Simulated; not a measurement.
# Na4HgP2, PBE: a self-consistent calculation at fixed positions

Program: an electronic-structure code (development build), plane waves with its own PAW datasets. The cell is a slab in vacuum. It was generated, and needn't be a real material.

## Input

Lengths are in Å, energies in eV and positions fractional. Keys for the starting density, mixing and convergence are left out.

```yaml
crystal:
  lattice:
    - [5.066411, 0.0, 0.0]
    - [-2.502473, 8.797857, 0.0]
    - [0.0, 0.0, 12.153066]
  atoms:
    - { symbol: Na, position: [0.537415, 0.572155, 0.255786] }
    - { symbol: Na, position: [0.924412, 0.358, 0.106962] }
    - { symbol: Hg, position: [0.223461, 0.960469, 0.177669] }
    - { symbol: P, position: [0.370427, 0.23327, 0.211411] }
    - { symbol: P, position: [0.082702, 0.682358, 0.143338] }
    - { symbol: Na, position: [0.807753, 0.128759, 0.32196] }
    - { symbol: Na, position: [0.643158, 0.778392, 0.032202] }
kpoints:
  mp_grid: { grid: [4, 2, 1], shift: [0.0, 0.5, 0.0] }
magnetization:
  spin_polarized: false
scf:
  occupations: { method: fermi_dirac }
  lower_state_search: "off"
hamiltonian:
  pseudopotentials: { kind: paw }
  xc: pbe
basis:
  ecutwfc: 420
```

## Result

- Free energy: -21271.5260 eV per cell, -3038.7894 eV per atom (its zero depends on the PAW datasets)
- Energy extrapolated to zero smearing: -21271.5246 eV per cell
- Valence electrons: 66
- k-points at the start of the run: 4
- Spin: not polarised

Electrons near each atom are the smooth valence density's integral over a sphere (radii in Å: Na 1.40, Hg 1.40, P 1.39). The spheres may overlap, only waves up to 11 Å⁻¹ are summed, and the values aren't ionic charges.

| Atom | Electrons |
|---|---|
| Na 1 | 8.19 |
| Na 2 | 8.20 |
| Hg 3 | 18.65 |
| P 4 | 4.33 |
| P 5 | 4.31 |
| Na 6 | 8.19 |
| Na 7 | 8.19 |

Long-wave Fourier components of the smooth valence density, as its integral over the cell times exp(-iG·r), in electrons:

| h k l | d, Å | Re | Im |
|---|---|---|---|
| 0 0 1 | 12.153 | 24.0 | -49.8 |
| 0 1 0 | 8.798 | 11.1 | 3.52 |
| 0 1 1 | 7.127 | 0.62 | -0.78 |
| 0 1 -1 | 7.127 | 3.11 | 18.5 |
| 0 0 2 | 6.077 | -19.4 | -24.2 |
| 0 1 2 | 5.000 | 0.06 | 2.30 |
| 0 1 -2 | 5.000 | -12.3 | 9.27 |
| 1 0 0 | 4.873 | 0.76 | -2.45 |
| 1 -1 0 | 4.864 | 0.27 | -4.10 |
| 1 0 1 | 4.523 | -4.26 | -3.96 |
| 1 0 -1 | 4.523 | 8.62 | -2.45 |
| 1 -1 1 | 4.516 | -8.68 | -3.88 |
| 1 -1 -1 | 4.516 | 6.46 | -3.98 |
| 0 2 0 | 4.399 | 3.85 | 0.74 |

This state isn't known to be the ground state.
